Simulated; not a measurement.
# H2In2Sr, PBE: a self-consistent calculation at fixed positions

Program: an electronic-structure code (development build), plane waves with its own PAW datasets. The cell is a known structure type with other elements put in, then strained and with its atoms displaced. It was generated, and needn't be a real material.

## Input

Lengths are in Å, energies in eV and positions fractional. Keys for the starting density, mixing and convergence are left out.

```yaml
crystal:
  lattice:
    - [2.534837, 4.357441, 0.020086]
    - [-2.427939, 4.295723, 0.075618]
    - [-0.057938, 0.057649, 5.231622]
  atoms:
    - { symbol: H, position: [0.316075, 0.344533, 0.106355] }
    - { symbol: H, position: [0.677053, 0.684511, 0.910277] }
    - { symbol: In, position: [0.316894, 0.311717, 0.438147] }
    - { symbol: In, position: [0.696003, 0.660709, 0.542529] }
    - { symbol: Sr, position: [0.998249, 0.971754, 0.990578] }
kpoints:
  mp_grid: { grid: [4, 4, 4], shift: [0.0, 0.5, 0.0] }
magnetization:
  spin_polarized: false
scf:
  occupations: { method: fermi_dirac, width: 0.0547 }
  lower_state_search: "off"
hamiltonian:
  pseudopotentials: { kind: paw }
  xc: pbe
basis:
  ecutwfc: 420
```

## Result

- Free energy: -14772.5649 eV per cell, -2954.5130 eV per atom (its zero depends on the PAW datasets)
- Energy extrapolated to zero smearing: -14772.5631 eV per cell
- Valence electrons: 38
- k-points at the start of the run: 32
- Spin: not polarised

Electrons near each atom are the smooth valence density's integral over a sphere (radii in Å: H 0.66, In 1.40, Sr 1.40). The spheres may overlap, only waves up to 11 Å⁻¹ are summed, and the values aren't ionic charges.

| Atom | Electrons |
|---|---|
| H 1 | 0.66 |
| H 2 | 0.62 |
| In 3 | 11.61 |
| In 4 | 11.53 |
| Sr 5 | 7.92 |

Long-wave Fourier components of the smooth valence density, as its integral over the cell times exp(-iG·r), in electrons:

| h k l | d, Å | Re | Im |
|---|---|---|---|
| 0 0 1 | 5.230 | -11.5 | -0.86 |
| 1 0 0 | 4.351 | -1.60 | 0.35 |
| 1 1 0 | 4.325 | -7.54 | 0.70 |
| 0 1 0 | 4.257 | -3.43 | 0.45 |
| 1 1 1 | 3.370 | 19.2 | 2.81 |
| 1 0 -1 | 3.359 | 16.1 | -1.31 |
| 0 1 1 | 3.352 | 6.04 | 1.79 |
| 1 0 1 | 3.331 | 4.65 | 0.42 |
| 1 1 -1 | 3.297 | 9.76 | 0.60 |
| 0 1 -1 | 3.253 | 16.7 | 0.91 |
| 0 0 2 | 2.615 | 14.8 | 1.69 |
| 2 1 0 | 2.520 | 16.7 | 0.73 |
| 1 -1 0 | 2.480 | 16.9 | -2.01 |
| 1 2 0 | 2.466 | 16.3 | 2.65 |

This state isn't known to be the ground state.
